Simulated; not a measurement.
# Rh3Cd3As3, a composed functional: a self-consistent calculation at fixed positions

Program: an electronic-structure code (development build), plane waves with its own PAW datasets. The cell is a known structure type with other elements put in, then strained and with its atoms displaced. It was generated, and needn't be a real material.

## Input

Lengths are in Å, energies in eV and positions fractional. Keys for the starting density, mixing and convergence are left out.

```yaml
crystal:
  lattice:
    - [7.188008, 0.102719, 0.184167]
    - [-3.505047, 6.04151, -0.076529]
    - [0.107257, 0.01046, 3.904326]
  atoms:
    - { symbol: Rh, position: [0.267664, 0.995187, 0.012251] }
    - { symbol: Rh, position: [0.728745, 0.742515, 0.99452] }
    - { symbol: Rh, position: [0.98426, 0.256812, 0.968707] }
    - { symbol: Cd, position: [0.58958, 0.004607, 0.479103] }
    - { symbol: Cd, position: [0.416965, 0.410567, 0.512661] }
    - { symbol: Cd, position: [0.007295, 0.591674, 0.506624] }
    - { symbol: As, position: [0.002198, 0.996818, 0.506173] }
    - { symbol: As, position: [0.330718, 0.654626, 0.997149] }
    - { symbol: As, position: [0.671832, 0.329522, 0.012421] }
kpoints:
  mp_grid: { grid: [2, 2, 3], shift: [0, 0, 0] }
magnetization:
  spin_polarized: false
scf:
  occupations: { method: fermi_dirac }
hamiltonian:
  pseudopotentials: { kind: paw }
  xc:
    exchange: pbe
    correlation: pbe
    exx: { coeff: 0.339, omega: 0.288 }
basis:
  ecutwfc: 420
```

## Result

The hybrid ran on the mesh above. Its free energy and density were then corrected to a 3×3×5 mesh, by adding the change that a PBE run showed between the two meshes.

- Free energy: -58568.5586 eV per cell, -6507.6176 eV per atom (its zero depends on the PAW datasets)
- Valence electrons: 156
- k-points at the start of the run: 8
- Spin: not polarised

Electrons near each atom are the smooth valence density's integral over a sphere (radii in Å: Rh 1.40, Cd 1.40, As 1.40). The spheres may overlap, only waves up to 11 Å⁻¹ are summed, and the values aren't ionic charges.

| Atom | Electrons |
|---|---|
| Rh 1 | 16.15 |
| Rh 2 | 16.15 |
| Rh 3 | 16.21 |
| Cd 4 | 18.65 |
| Cd 5 | 18.64 |
| Cd 6 | 18.64 |
| As 7 | 13.95 |
| As 8 | 14.06 |
| As 9 | 14.07 |

Long-wave Fourier components of the smooth valence density, as its integral over the cell times exp(-iG·r), in electrons:

| h k l | d, Å | Re | Im |
|---|---|---|---|
| 1 0 0 | 6.263 | -0.88 | 1.19 |
| 1 -1 0 | 6.108 | -2.16 | 0.97 |
| 0 1 0 | 6.091 | 0.88 | -0.28 |
| 0 0 1 | 3.900 | 3.46 | 1.58 |
| 2 -1 0 | 3.589 | -3.87 | -2.14 |
| 1 1 0 | 3.579 | 3.38 | 4.50 |
| 1 -2 0 | 3.492 | 0.83 | -0.52 |
| 1 0 1 | 3.385 | -1.23 | 5.83 |
| 1 -1 1 | 3.353 | -5.34 | 5.66 |
| 0 1 1 | 3.291 | -0.04 | -3.60 |
| 0 1 -1 | 3.279 | -2.50 | 3.70 |
| 1 0 -1 | 3.241 | -3.17 | -2.66 |
| 1 -1 -1 | 3.225 | 0.13 | -0.82 |
| 2 0 0 | 3.132 | 15.0 | -0.20 |

This state isn't known to be the ground state.
